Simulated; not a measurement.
# Dy2N2, a composed functional: a self-consistent calculation at fixed positions

Program: an electronic-structure code (development build), plane waves with its own PAW datasets. The cell is a known structure type with other elements put in, at an estimated volume. It was generated, and needn't be a real material.

## Input

Lengths are in Å, energies in eV and positions fractional. Keys for the starting density, mixing and convergence are left out.

```yaml
crystal:
  lattice:
    - [3.5519351, 0.0, 0.0]
    - [-1.77596755, 3.07606721, 0.0]
    - [0.0, 0.0, 5.97260585]
  atoms:
    - { symbol: Dy, position: [0.0, 0.0, 0.0] }
    - { symbol: Dy, position: [0.0, 0.0, 0.5] }
    - { symbol: "N", position: [0.33333, 0.66667, 0.25] }
    - { symbol: "N", position: [0.66666, 0.33333, 0.75] }
kpoints:
  mp_grid: { grid: [6, 6, 3], shift: [0.0, 0.0, 0.0] }
magnetization:
  spin_polarized: false
scf:
  occupations: { method: fermi_dirac }
  lower_state_search: "off"
hamiltonian:
  pseudopotentials: { kind: paw }
  xc:
    exchange: { pbe: { weight: 1.0, kappa: 0.953, mu: 0.2501 } }
    correlation: pbe
basis:
  ecutwfc: 420
```

## Result

- Free energy: -22063.5417 eV per cell, -5515.8854 eV per atom (its zero depends on the PAW datasets)
- Energy extrapolated to zero smearing: -22062.8760 eV per cell
- Valence electrons: 50
- k-points at the start of the run: 14
- Spin: not polarised

Electrons near each atom are the smooth valence density's integral over a sphere (radii in Å: Dy 1.40, N 1.02). The spheres may overlap, only waves up to 11 Å⁻¹ are summed, and the values aren't ionic charges.

| Atom | Electrons |
|---|---|
| Dy 1 | 17.92 |
| Dy 2 | 17.92 |
| N 3 | 4.70 |
| N 4 | 4.70 |

Long-wave Fourier components of the smooth valence density, as the integral over the cell of the density times exp(-iG·r), in electrons:

| h k l | d, Å | Re | Im |
|---|---|---|---|
| 0 1 0 | 3.076 | 22.2 | 0.00 |
| 1 0 0 | 3.076 | 22.2 | 0.00 |
| 1 -1 0 | 3.076 | 22.2 | 0.00 |
| 0 0 2 | 2.986 | 18.2 | 0.00 |
| 0 1 1 | 2.735 | 5.55 | 0.00 |
| 0 1 -1 | 2.735 | -5.55 | 0.00 |
| 1 0 1 | 2.735 | -5.55 | 0.00 |
| 1 0 -1 | 2.735 | 5.55 | 0.00 |
| 1 -1 1 | 2.735 | 5.55 | 0.00 |
| 1 -1 -1 | 2.735 | -5.55 | 0.00 |
| 0 1 2 | 2.143 | 21.1 | 0.00 |
| 0 1 -2 | 2.143 | 21.1 | 0.00 |
| 1 0 2 | 2.143 | 21.1 | 0.00 |
| 1 0 -2 | 2.143 | 21.1 | 0.00 |

This state isn't known to be the ground state. Spin polarisation was switched off, and a magnetic state may lie much lower.
